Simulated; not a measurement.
# NaSe2Ga, Hartree-Fock: a self-consistent calculation at fixed positions

Program: an electronic-structure code (development build), plane waves with its own PAW datasets. The cell is a known structure type with other elements put in, then strained and with its atoms displaced. It was generated, and needn't be a real material.

## Input

Lengths are in Å, energies in eV and positions fractional. Keys for the starting density, mixing and convergence are left out.

```yaml
crystal:
  lattice:
    - [3.602273, 0.119002, -0.049595]
    - [-1.698078, 3.045014, 0.122629]
    - [-1.853728, 1.173378, 7.018823]
  atoms:
    - { symbol: Na, position: [0.499706, 0.511754, 0.497769] }
    - { symbol: Se, position: [0.26177, 0.738214, 0.792746] }
    - { symbol: Se, position: [0.755885, 0.270035, 0.223752] }
    - { symbol: Ga, position: [0.012052, 0.998153, 0.998494] }
kpoints:
  mp_grid: { grid: [3, 4, 2], shift: [0, 0, 0] }
magnetization:
  spin_polarized: false
scf:
  occupations: { method: gaussian, width: 0.0485 }
hamiltonian:
  pseudopotentials: { kind: paw }
  xc: hf
basis:
  ecutwfc: 420
```

## Result

The hybrid ran on the mesh above. Its free energy and density were then corrected to a 6×6×3 mesh, by adding the change that a PBE run showed between the two meshes.

- Free energy: -16083.9928 eV per cell, -4020.9982 eV per atom (its zero depends on the PAW datasets)
- Valence electrons: 54
- k-points at the start of the run: 14
- Spin: not polarised

Electrons near each atom are the smooth valence density's integral over a sphere (radii in Å: Na 1.40, Se 1.40, Ga 1.40). The spheres may overlap, only waves up to 11 Å⁻¹ are summed, and the values aren't ionic charges.

| Atom | Electrons |
|---|---|
| Na 1 | 8.34 |
| Se 2 | 15.31 |
| Se 3 | 15.30 |
| Ga 4 | 11.91 |

Long-wave Fourier components of the smooth valence density, as the integral over the cell of the density times exp(-iG·r), in electrons:

| h k l | d, Å | Re | Im |
|---|---|---|---|
| 0 0 1 | 6.949 | 9.93 | -0.40 |
| 0 0 2 | 3.475 | -5.01 | 2.62 |
| 1 0 0 | 3.170 | 2.03 | -0.67 |
| 1 0 -1 | 3.058 | -6.04 | -0.78 |
| 0 1 0 | 3.035 | 0.18 | 0.64 |
| 0 1 1 | 3.018 | -6.19 | 1.51 |
| 1 -1 -1 | 3.014 | 0.14 | -1.32 |
| 1 -1 0 | 2.861 | -5.76 | 0.34 |
| 1 0 1 | 2.736 | 34.8 | -2.59 |
| 1 -1 -2 | 2.678 | 33.9 | 0.81 |
| 0 1 -1 | 2.592 | 33.3 | -0.05 |
| 0 1 2 | 2.562 | -4.30 | 1.37 |
| 1 0 -2 | 2.534 | -5.90 | -1.00 |
| 1 -1 1 | 2.386 | -4.17 | -0.68 |

This state isn't known to be the ground state.
